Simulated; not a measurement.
# Ge4Ru2Tb3Ce, PBEsol: a self-consistent calculation at fixed positions

Program: an electronic-structure code (development build), plane waves with its own PAW datasets. The cell is a crystal's, with a point defect. It was generated, and needn't be a real material.

## Input

Lengths are in Å, energies in eV and positions fractional. Keys for the starting density, mixing and convergence are left out.

```yaml
crystal:
  lattice:
    - [0.054978, 4.348737, -0.009846]
    - [5.501412, -2.105007, -0.00538]
    - [-0.51042, 2.188046, -9.127775]
  atoms:
    - { symbol: Ge, position: [0.105724, 0.181906, 0.931827] }
    - { symbol: Ge, position: [0.837943, 0.767726, 0.077185] }
    - { symbol: Ru, position: [0.756571, 0.402649, 0.87121] }
    - { symbol: Ru, position: [0.233158, 0.539522, 0.137533] }
    - { symbol: Tb, position: [0.366004, 0.275095, 0.61722] }
    - { symbol: Ce, position: [0.681199, 0.750738, 0.386059] }
    - { symbol: Tb, position: [0.500721, 0.863249, 0.844002] }
    - { symbol: Tb, position: [0.522569, 0.181452, 0.159993] }
    - { symbol: Ge, position: [0.036924, 0.603301, 0.614573] }
    - { symbol: Ge, position: [0.959328, 0.355146, 0.359545] }
kpoints:
  mp_grid: { grid: [5, 3, 2], shift: [0.5, 0.5, 0.5] }
magnetization:
  spin_polarized: false
scf:
  occupations: { method: gaussian, width: 0.0661 }
  lower_state_search: "off"
hamiltonian:
  pseudopotentials: { kind: paw }
  xc: pbesol
basis:
  ecutwfc: 420
```

## Result

- Free energy: -64632.7148 eV per cell, -6463.2715 eV per atom (its zero depends on the PAW datasets)
- Energy extrapolated to zero smearing: -64632.5234 eV per cell
- Valence electrons: 157
- k-points at the start of the run: 15
- Spin: not polarised

Electrons near each atom are the smooth valence density's integral over a sphere (radii in Å: Ge 1.40, Ru 1.40, Tb 1.40, Ce 1.40). The spheres may overlap, only waves up to 11 Å⁻¹ are summed, and the values aren't ionic charges.

| Atom | Electrons |
|---|---|
| Ge 1 | 13.21 |
| Ge 2 | 13.16 |
| Ru 3 | 15.10 |
| Ru 4 | 15.20 |
| Tb 5 | 16.90 |
| Ce 6 | 9.34 |
| Tb 7 | 16.90 |
| Tb 8 | 16.99 |
| Ge 9 | 13.07 |
| Ge 10 | 13.22 |

Long-wave Fourier components of the smooth valence density, as its integral over the cell times exp(-iG·r), in electrons:

| h k l | d, Å | Re | Im |
|---|---|---|---|
| 0 0 1 | 9.124 | 23.9 | 1.94 |
| 0 1 0 | 5.519 | -20.9 | -15.2 |
| 0 1 -1 | 4.846 | 12.7 | -1.81 |
| 0 1 1 | 4.607 | 12.4 | 6.16 |
| 0 0 2 | 4.562 | 1.29 | -7.76 |
| 1 0 0 | 3.997 | -1.99 | 0.69 |
| 1 0 1 | 3.968 | -0.77 | 1.85 |
| 1 -1 1 | 3.938 | 8.52 | 3.52 |
| 1 -1 0 | 3.897 | -9.25 | -1.49 |
| 0 1 -2 | 3.619 | -0.86 | -8.24 |
| 0 1 2 | 3.421 | 1.40 | 13.5 |
| 1 0 -1 | 3.416 | -12.2 | 11.8 |
| 1 -1 2 | 3.387 | -6.56 | -11.2 |
| 1 0 2 | 3.362 | -10.2 | 6.67 |

This state isn't known to be the ground state.
